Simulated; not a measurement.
# O4Hg2Cs4, PBE: a self-consistent calculation at fixed positions

Program: an electronic-structure code (development build), plane waves with its own PAW datasets. The cell is strained, with displaced atoms. It was generated, and needn't be a real material.

## Input

Lengths are in Å, energies in eV and positions fractional. Keys for the starting density, mixing and convergence are left out.

```yaml
crystal:
  lattice:
    - [-2.326765, 2.144871, 7.143962]
    - [4.498177, 0.061136, -0.064902]
    - [0.122272, 8.774369, -0.021769]
  atoms:
    - { symbol: O, position: [0.254263, 0.097733, 0.915893] }
    - { symbol: O, position: [0.260371, 0.102378, 0.446651] }
    - { symbol: O, position: [0.721172, 0.852532, 0.550471] }
    - { symbol: O, position: [0.736733, 0.931261, 0.071451] }
    - { symbol: Hg, position: [0.00267, 0.972456, 0.035176] }
    - { symbol: Hg, position: [0.014814, 0.970749, 0.486824] }
    - { symbol: Cs, position: [0.713641, 0.342361, 0.324587] }
    - { symbol: Cs, position: [0.696456, 0.392882, 0.874581] }
    - { symbol: Cs, position: [0.333535, 0.643222, 0.171567] }
    - { symbol: Cs, position: [0.30039, 0.624716, 0.688086] }
kpoints:
  mp_grid: { grid: [3, 4, 2], shift: [0.5, 0.0, 0.0] }
magnetization:
  spin_polarized: false
scf:
  occupations: { method: fermi_dirac }
  lower_state_search: "off"
hamiltonian:
  pseudopotentials: { kind: paw }
  xc: pbe
basis:
  ecutwfc: 420
```

## Result

- Free energy: -52578.3706 eV per cell, -5257.8371 eV per atom (its zero depends on the PAW datasets)
- Energy extrapolated to zero smearing: -52578.3705 eV per cell
- Valence electrons: 100
- k-points at the start of the run: 14
- Spin: not polarised

Electrons near each atom are the smooth valence density's integral over a sphere (radii in Å: O 0.95, Hg 1.40, Cs 1.40). The spheres may overlap, only waves up to 11 Å⁻¹ are summed, and the values aren't ionic charges.

| Atom | Electrons |
|---|---|
| O 1 | 5.64 |
| O 2 | 5.74 |
| O 3 | 5.50 |
| O 4 | 5.61 |
| Hg 5 | 19.08 |
| Hg 6 | 19.18 |
| Cs 7 | 6.72 |
| Cs 8 | 6.71 |
| Cs 9 | 6.71 |
| Cs 10 | 6.71 |

Long-wave Fourier components of the smooth valence density, as the integral over the cell of the density times exp(-iG·r), in electrons:

| h k l | d, Å | Re | Im |
|---|---|---|---|
| 0 0 1 | 8.393 | 1.37 | -6.34 |
| 1 0 0 | 7.115 | 24.2 | -1.23 |
| 1 0 1 | 6.426 | 2.59 | -1.89 |
| 1 0 -1 | 4.784 | -4.25 | 6.76 |
| 1 -1 0 | 4.323 | 32.5 | -6.38 |
| 0 1 0 | 4.251 | 34.0 | 5.96 |
| 0 0 2 | 4.197 | 34.4 | -2.15 |
| 1 0 2 | 4.186 | 30.8 | -0.92 |
| 0 1 1 | 3.990 | -1.10 | -7.28 |
| 1 -1 1 | 3.932 | -0.85 | -0.89 |
| 1 -1 -1 | 3.761 | -2.37 | 3.58 |
| 2 0 1 | 3.682 | 1.08 | -2.35 |
| 0 1 -1 | 3.621 | -0.39 | 3.64 |
| 2 0 0 | 3.557 | -4.22 | -3.17 |

This state isn't known to be the ground state.
